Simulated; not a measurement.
# Pb8Pt2, PBE: a self-consistent calculation at fixed positions

Program: an electronic-structure code (development build), plane waves with its own PAW datasets. The cell is a slab in vacuum. It was generated, and needn't be a real material.

## Input

Lengths are in Å, energies in eV and positions fractional. Keys for the starting density, mixing and convergence are left out.

```yaml
crystal:
  lattice:
    - [6.686546, 0.0, 0.0]
    - [-0.100569, 6.388204, 0.0]
    - [0.0, 0.0, 20.11519989]
  atoms:
    - { symbol: Pb, position: [0.186624, 0.649759, 0.57743398] }
    - { symbol: Pb, position: [0.341475, 0.156595, 0.57023331] }
    - { symbol: Pb, position: [0.835119, 0.327646, 0.57026917] }
    - { symbol: Pb, position: [0.661447, 0.835656, 0.57637466] }
    - { symbol: Pb, position: [0.182489, 0.339292, 0.42256602] }
    - { symbol: Pb, position: [0.32523, 0.826638, 0.42265184] }
    - { symbol: Pb, position: [0.814512, 0.674312, 0.42484349] }
    - { symbol: Pb, position: [0.678176, 0.186734, 0.42781202] }
    - { symbol: Pt, position: [0.986725, 0.035198, 0.49886575] }
    - { symbol: Pt, position: [0.527389, 0.467343, 0.49762518] }
kpoints:
  mp_grid: { grid: [3, 3, 1], shift: [0.0, 0.5, 0.0] }
magnetization:
  spin_polarized: false
scf:
  occupations: { method: fermi_dirac }
  lower_state_search: "off"
hamiltonian:
  pseudopotentials: { kind: paw }
  xc: pbe
efield:
  axis: 3
  dipole_correction: true
  amplitude: -0.112
basis:
  ecutwfc: 420
```

## Result

- Free energy: -120295.8757 eV per cell, -12029.5876 eV per atom (its zero depends on the PAW datasets)
- Energy extrapolated to zero smearing: -120295.7885 eV per cell
- Valence electrons: 148
- k-points at the start of the run: 5
- Spin: not polarised

Electrons near each atom are the smooth valence density's integral over a sphere (radii in Å: Pb 1.40, Pt 1.40). The spheres may overlap, only waves up to 11 Å⁻¹ are summed, and the values aren't ionic charges.

| Atom | Electrons |
|---|---|
| Pb 1 | 11.98 |
| Pb 2 | 12.10 |
| Pb 3 | 12.18 |
| Pb 4 | 12.03 |
| Pb 5 | 12.05 |
| Pb 6 | 11.98 |
| Pb 7 | 12.04 |
| Pb 8 | 12.21 |
| Pt 9 | 17.11 |
| Pt 10 | 17.23 |

Long-wave Fourier components of the smooth valence density, as the integral over the cell of the density times exp(-iG·r), in electrons:

| h k l | d, Å | Re | Im |
|---|---|---|---|
| 0 0 1 | 20.115 | -134 | -0.95 |
| 0 0 2 | 10.058 | 96.4 | 1.49 |
| 0 0 3 | 6.705 | -48.3 | -1.40 |
| 1 0 0 | 6.686 | -2.94 | 3.73 |
| 0 1 0 | 6.388 | -1.59 | -7.33 |
| 1 0 1 | 6.345 | 2.67 | -4.40 |
| 1 0 -1 | 6.345 | 2.56 | -3.58 |
| 0 1 1 | 6.088 | 0.98 | 8.55 |
| 0 1 -1 | 6.088 | 1.65 | 6.72 |
| 1 0 2 | 5.568 | -2.00 | 5.25 |
| 1 0 -2 | 5.568 | -1.47 | 3.95 |
| 0 1 2 | 5.392 | -0.27 | -9.92 |
| 0 1 -2 | 5.392 | -0.96 | -6.74 |
| 0 0 4 | 5.029 | 3.93 | 0.78 |

This state isn't known to be the ground state.
